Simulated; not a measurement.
# V2O8Tm2, PBE: a self-consistent calculation at fixed positions

Program: an electronic-structure code (development build), plane waves with its own PAW datasets. The cell matches entry 1527819 of the Crystallography Open Database, at 1.038 times its volume per atom.

## Input

Lengths are in Å, energies in eV and positions fractional. Keys for the starting density, mixing and convergence are left out.

```yaml
crystal:
  lattice:
    - [-3.543376, 3.543376, 3.138418]
    - [3.543376, -3.543376, 3.138418]
    - [3.543376, 3.543376, -3.138418]
  atoms:
    - { symbol: V, position: [0.5, 0.5, 0.0] }
    - { symbol: V, position: [0.25, 0.75, 0.5] }
    - { symbol: O, position: [0.54, 0.35, 0.19] }
    - { symbol: O, position: [0.1, 0.41, 0.31] }
    - { symbol: O, position: [0.16, 0.35, 0.81] }
    - { symbol: O, position: [0.1, 0.79, 0.69] }
    - { symbol: O, position: [0.21, 0.9, 0.31] }
    - { symbol: O, position: [0.65, 0.46, 0.81] }
    - { symbol: O, position: [0.59, 0.9, 0.69] }
    - { symbol: O, position: [0.65, 0.84, 0.19] }
    - { symbol: Tm, position: [0.0, 0.0, 0.0] }
    - { symbol: Tm, position: [0.75, 0.25, 0.5] }
kpoints:
  mp_grid: { grid: [4, 4, 4], shift: [0.5, 0.5, 0.5] }
magnetization:
  spin_polarized: false
scf:
  occupations: { method: fermi_dirac }
  lower_state_search: "off"
hamiltonian:
  pseudopotentials: { kind: paw }
  xc: pbe
basis:
  ecutwfc: 420
```

## Result

- Free energy: -36199.0017 eV per cell, -3016.5835 eV per atom (its zero depends on the PAW datasets)
- Energy extrapolated to zero smearing: -36198.4842 eV per cell
- Valence electrons: 120
- k-points at the start of the run: 11
- Spin: not polarised

Electrons near each atom are the smooth valence density's integral over a sphere (radii in Å: V 1.40, O 0.95, Tm 1.40). The spheres may overlap, only waves up to 11 Å⁻¹ are summed, and the values aren't ionic charges.

| Atom | Electrons |
|---|---|
| V 1 | 15.96 |
| V 2 | 15.96 |
| O 3 | 5.79 |
| O 4 | 5.79 |
| O 5 | 5.79 |
| O 6 | 5.79 |
| O 7 | 5.79 |
| O 8 | 5.79 |
| O 9 | 5.79 |
| O 10 | 5.79 |
| Tm 11 | 20.78 |
| Tm 12 | 20.78 |

Long-wave Fourier components of the smooth valence density, as its integral over the cell times exp(-iG·r), in electrons:

| h k l | d, Å | Re | Im |
|---|---|---|---|
| 1 0 -1 | 4.699 | 5.43 | -5.43 |
| 0 1 0 | 4.699 | 5.43 | -5.43 |
| 0 1 -1 | 4.699 | 5.43 | 5.43 |
| 1 0 0 | 4.699 | 5.43 | 5.43 |
| 1 -1 -1 | 3.543 | 57.4 | 0.00 |
| 1 -1 1 | 3.543 | 57.4 | 0.00 |
| 1 0 -2 | 2.829 | 1.43 | 1.43 |
| 1 -2 0 | 2.829 | 1.43 | -1.43 |
| 2 -1 -1 | 2.829 | 1.43 | 1.43 |
| 0 1 1 | 2.829 | 1.43 | 1.43 |
| 0 1 -2 | 2.829 | 1.43 | -1.43 |
| 1 0 1 | 2.829 | 1.43 | -1.43 |
| 1 -2 1 | 2.829 | 1.43 | 1.43 |
| 2 -1 0 | 2.829 | 1.43 | -1.43 |

This state isn't known to be the ground state.
